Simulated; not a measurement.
# Sm3Zn2As3, PBE: a self-consistent calculation at fixed positions

Program: an electronic-structure code (development build), plane waves with its own PAW datasets. The cell is a crystal's, with a point defect. It was generated, and needn't be a real material.

## Input

Lengths are in Å, energies in eV and positions fractional. Keys for the starting density, mixing and convergence are left out.

```yaml
crystal:
  lattice:
    - [0.046106, 4.465563, -0.045911]
    - [8.19945, -2.146068, -0.015649]
    - [2.791404, 0.09694, -6.388902]
  atoms:
    - { symbol: Sm, position: [0.131424, 0.297981, 0.405346] }
    - { symbol: Sm, position: [0.859935, 0.713212, 0.577473] }
    - { symbol: Sm, position: [0.005779, 0.009526, 0.98608] }
    - { symbol: Zn, position: [0.361777, 0.67593, 0.971031] }
    - { symbol: Zn, position: [0.68928, 0.349881, 0.034604] }
    - { symbol: As, position: [0.213198, 0.4064, 0.858367] }
    - { symbol: As, position: [0.507853, 0.972625, 0.674969] }
    - { symbol: As, position: [0.528368, 0.020133, 0.328707] }
kpoints:
  mp_grid: { grid: [4, 3, 3], shift: [0.5, 0.0, 0.0] }
magnetization:
  spin_polarized: true
scf:
  occupations: { method: methfessel_paxton, width: 0.2351 }
hamiltonian:
  pseudopotentials: { kind: paw }
  xc: pbe
basis:
  ecutwfc: 420
```

## Result

- Free energy: -45944.5006 eV per cell, -5743.0626 eV per atom (its zero depends on the PAW datasets)
- Energy extrapolated to zero smearing: -45944.4721 eV per cell
- Valence electrons: 117
- k-points at the start of the run: 18
- Spin: collinear
- Total spin moment of the cell: about 18.0 μB

Electrons near each atom are the smooth valence density's integral over a sphere (radii in Å: Sm 1.40, Zn 1.40, As 1.40). The spheres may overlap, only waves up to 11 Å⁻¹ are summed, and the values aren't ionic charges. The spin moments are the program's own, from other spheres that don't overlap.

| Atom | Electrons | Spin moment, μB |
|---|---|---|
| Sm 1 | 13.67 | 5.82 |
| Sm 2 | 13.69 | 5.80 |
| Sm 3 | 13.71 | 5.72 |
| Zn 4 | 11.13 | -0.02 |
| Zn 5 | 11.22 | 0.01 |
| As 6 | 14.12 | -0.03 |
| As 7 | 14.23 | -0.04 |
| As 8 | 14.19 | -0.04 |

Long-wave Fourier components of the smooth valence density, as its integral over the cell times exp(-iG·r), in electrons:

| h k l | d, Å | Re | Im |
|---|---|---|---|
| 0 1 0 | 7.519 | 11.1 | -6.72 |
| 0 0 1 | 6.375 | 7.80 | 10.2 |
| 0 1 1 | 6.272 | -25.8 | -11.9 |
| 1 0 0 | 4.292 | -4.95 | -7.50 |
| 1 -1 0 | 4.267 | -4.84 | 16.5 |
| 0 1 -1 | 4.111 | 0.99 | 0.62 |
| 0 2 1 | 4.029 | 5.37 | 9.99 |
| 1 0 1 | 3.807 | 6.57 | -6.45 |
| 0 2 0 | 3.760 | 10.1 | 12.9 |
| 1 -1 -1 | 3.713 | 9.33 | 1.53 |
| 0 1 2 | 3.484 | 7.91 | -3.61 |
| 1 -1 1 | 3.400 | 0.33 | 10.2 |
| 1 1 1 | 3.393 | 40.3 | -7.17 |
| 1 0 -1 | 3.356 | -3.64 | -8.84 |

This state isn't known to be the ground state. An open f shell has many self-consistent states, and a run often ends in a higher one.
